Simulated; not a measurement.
# Co3B2Ce, a composed functional: a self-consistent calculation at fixed positions

Program: an electronic-structure code (development build), plane waves with its own PAW datasets. The cell is strained, with displaced atoms. It was generated, and needn't be a real material.

## Input

Lengths are in Å, energies in eV and positions fractional. Keys for the starting density, mixing and convergence are left out.

```yaml
crystal:
  lattice:
    - [5.13465288, 0.01815443, -0.06365388]
    - [-2.55160426, 4.37978875, 0.03124106]
    - [-0.03820994, -0.0004061, 2.96486047]
  atoms:
    - { symbol: Co, position: [0.50852456, 0.99631718, 0.48403672] }
    - { symbol: Co, position: [0.50822788, 0.51477039, 0.53011081] }
    - { symbol: Co, position: [0.01497308, 0.51769333, 0.48047451] }
    - { symbol: B, position: [0.34252429, 0.66749088, 0.99859872] }
    - { symbol: B, position: [0.66746001, 0.34587127, 0.98390337] }
    - { symbol: Ce, position: [0.99999429, 0.00261901, 0.04298303] }
kpoints:
  mp_grid: { grid: [2, 3, 4], shift: [0, 0, 0] }
magnetization:
  spin_polarized: false
scf:
  occupations: { method: methfessel_paxton, width: 0.0655 }
hamiltonian:
  pseudopotentials: { kind: paw }
  xc: { exchange: pbe, correlation: pbe, exx: { coeff: 0.166 } }
basis:
  ecutwfc: 420
```

## Result

The hybrid ran on the mesh above. Its free energy and density were then corrected to a 4×4×6 mesh, by adding the change that a PBE run showed between the two meshes.

- Free energy: -22264.6776 eV per cell, -3710.7796 eV per atom (its zero depends on the PAW datasets)
- Valence electrons: 69
- k-points at the start of the run: 14
- Spin: not polarised

Electrons near each atom are the smooth valence density's integral over a sphere (radii in Å: Co 1.39, B 1.15, Ce 1.40). The spheres may overlap, only waves up to 11 Å⁻¹ are summed, and the values aren't ionic charges.

| Atom | Electrons |
|---|---|
| Co 1 | 17.39 |
| Co 2 | 17.53 |
| Co 3 | 17.37 |
| B 4 | 3.07 |
| B 5 | 2.96 |
| Ce 6 | 9.47 |

Long-wave Fourier components of the smooth valence density, as its integral over the cell times exp(-iG·r), in electrons:

| h k l | d, Å | Re | Im |
|---|---|---|---|
| 1 0 0 | 4.445 | -9.48 | 0.24 |
| 1 -1 0 | 4.418 | -9.08 | 1.59 |
| 0 1 0 | 4.389 | -9.34 | 3.32 |
| 0 0 1 | 2.964 | -30.4 | -1.45 |
| 2 -1 0 | 2.567 | -6.51 | -0.46 |
| 1 1 0 | 2.550 | -6.33 | 0.86 |
| 1 -2 0 | 2.534 | -6.42 | 1.29 |
| 1 0 -1 | 2.491 | 13.3 | 3.16 |
| 1 -1 -1 | 2.486 | 13.3 | -4.91 |
| 0 1 -1 | 2.457 | 12.6 | 0.20 |
| 0 1 1 | 2.456 | 12.7 | -5.23 |
| 1 0 1 | 2.442 | 12.5 | -3.29 |
| 1 -1 1 | 2.437 | 13.2 | 2.74 |
| 2 0 0 | 2.223 | 32.4 | -4.07 |

This state isn't known to be the ground state.
